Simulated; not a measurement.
# O3SrNLi2, HSE06: a self-consistent calculation at fixed positions

Program: an electronic-structure code (development build), plane waves with its own PAW datasets. The cell is a crystal's, with a point defect. It was generated, and needn't be a real material.

## Input

Lengths are in Å, energies in eV and positions fractional. Keys for the starting density, mixing and convergence are left out.

```yaml
crystal:
  lattice:
    - [-2.536079, 2.490606, 3.297131]
    - [2.507069, -2.52421, 3.300712]
    - [2.544618, 2.53275, -3.323326]
  atoms:
    - { symbol: O, position: [0.358282, 0.343176, 0.411763] }
    - { symbol: O, position: [0.653995, 0.043798, 0.010633] }
    - { symbol: O, position: [0.948073, 0.937709, 0.585288] }
    - { symbol: Sr, position: [0.497747, 0.491788, 0.999387] }
    - { symbol: "N", position: [0.001372, 0.978001, 0.981579] }
    - { symbol: Li, position: [0.748303, 0.259143, 0.508254] }
    - { symbol: Li, position: [0.238513, 0.761386, 0.504571] }
kpoints:
  mp_grid: { grid: [3, 3, 3], shift: [0, 0, 0] }
magnetization:
  spin_polarized: false
scf:
  occupations: { method: cold, width: 0.0395 }
hamiltonian:
  pseudopotentials: { kind: paw }
  xc: hse06
basis:
  ecutwfc: 420
```

## Result

The hybrid ran on the mesh above. Its free energy and density were then corrected to a 5×5×5 mesh, by adding the change that a PBE run showed between the two meshes.

- Free energy: -6038.9671 eV per cell, -862.7096 eV per atom (its zero depends on the PAW datasets)
- Valence electrons: 39
- k-points at the start of the run: 14
- Spin: not polarised

Electrons near each atom are the smooth valence density's integral over a sphere (radii in Å: O 0.95, Sr 1.40, N 1.02, Li 1.40). The spheres may overlap, only waves up to 11 Å⁻¹ are summed, and the values aren't ionic charges.

| Atom | Electrons |
|---|---|
| O 1 | 5.61 |
| O 2 | 5.59 |
| O 3 | 5.64 |
| Sr 4 | 8.21 |
| N 5 | 4.34 |
| Li 6 | 3.62 |
| Li 7 | 3.62 |

Long-wave Fourier components of the smooth valence density, as its integral over the cell times exp(-iG·r), in electrons:

| h k l | d, Å | Re | Im |
|---|---|---|---|
| 1 0 -1 | 4.028 | -4.32 | 1.33 |
| 0 1 -1 | 4.016 | 4.35 | -3.22 |
| 0 1 0 | 3.994 | 4.63 | -3.55 |
| 1 0 0 | 3.977 | -3.63 | 1.81 |
| 0 0 1 | 3.568 | 1.46 | 0.19 |
| 1 -1 0 | 3.556 | 11.2 | 1.13 |
| 1 1 -1 | 3.299 | 0.04 | -4.44 |
| 1 -1 -1 | 2.526 | -0.34 | 2.49 |
| 1 -1 1 | 2.512 | 0.03 | 3.09 |
| 1 1 -2 | 2.439 | 9.70 | 10.1 |
| 0 2 -1 | 2.420 | 10.7 | -8.53 |
| 2 0 -1 | 2.417 | 5.58 | -10.5 |
| 1 1 0 | 2.406 | 9.77 | 10.2 |
| 1 0 -2 | 2.146 | -5.32 | 5.80 |

This state isn't known to be the ground state.
